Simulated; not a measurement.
# LaRbO2, a composed functional: a self-consistent calculation at fixed positions

Program: an electronic-structure code (development build), plane waves with its own PAW datasets. The cell is a known structure type with other elements put in, at an estimated volume. It was generated, and needn't be a real material.

## Input

Lengths are in Å, energies in eV and positions fractional. Keys for the starting density, mixing and convergence are left out.

```yaml
crystal:
  lattice:
    - [3.517769, 0.0, 0.0]
    - [-1.758885, 3.046485, 0.0]
    - [-1.758885, 1.015495, 6.411164]
  atoms:
    - { symbol: La, position: [0.5, 0.5, 0.5] }
    - { symbol: Rb, position: [0.0, 0.0, 0.0] }
    - { symbol: O, position: [0.22, 0.78, 0.66] }
    - { symbol: O, position: [0.78, 0.22, 0.34] }
kpoints:
  mp_grid: { grid: [6, 6, 3], shift: [0.0, 0.0, 0.0] }
magnetization:
  spin_polarized: false
scf:
  occupations: { method: fermi_dirac, width: 0.0168 }
  lower_state_search: "off"
hamiltonian:
  pseudopotentials: { kind: paw }
  xc: { exchange: r2scan, correlation: pbe }
basis:
  ecutwfc: 500
```

## Result

- Free energy: -10683.8876 eV per cell, -2670.9719 eV per atom (its zero depends on the PAW datasets)
- Energy extrapolated to zero smearing: -10683.8876 eV per cell
- Valence electrons: 32
- k-points at the start of the run: 34
- Spin: not polarised

Electrons near each atom are the smooth valence density's integral over a sphere (radii in Å: La 1.40, Rb 1.40, O 0.95). The spheres may overlap, only waves up to 11 Å⁻¹ are summed, and the values aren't ionic charges.

| Atom | Electrons |
|---|---|
| La 1 | 8.64 |
| Rb 2 | 7.52 |
| O 3 | 5.80 |
| O 4 | 5.80 |

Long-wave Fourier components of the smooth valence density, as its integral over the cell times exp(-iG·r), in electrons:

| h k l | d, Å | Re | Im |
|---|---|---|---|
| 0 0 1 | 6.411 | -7.58 | 0.00 |
| 0 0 2 | 3.206 | 4.86 | 0.00 |
| 0 1 0 | 3.009 | 1.83 | 0.00 |
| 1 -1 -1 | 3.009 | 1.83 | 0.00 |
| 1 0 0 | 3.009 | 1.83 | 0.00 |
| 1 -1 0 | 2.904 | -0.56 | 0.00 |
| 0 1 1 | 2.904 | -0.56 | 0.00 |
| 1 0 -1 | 2.904 | -0.56 | 0.00 |
| 0 1 -1 | 2.573 | 12.5 | 0.00 |
| 1 -1 -2 | 2.573 | 12.5 | 0.00 |
| 1 0 1 | 2.573 | 12.5 | 0.00 |
| 0 1 2 | 2.388 | 6.44 | 0.00 |
| 1 -1 1 | 2.388 | 6.44 | 0.00 |
| 1 0 -2 | 2.388 | 6.44 | 0.00 |

This state isn't known to be the ground state.
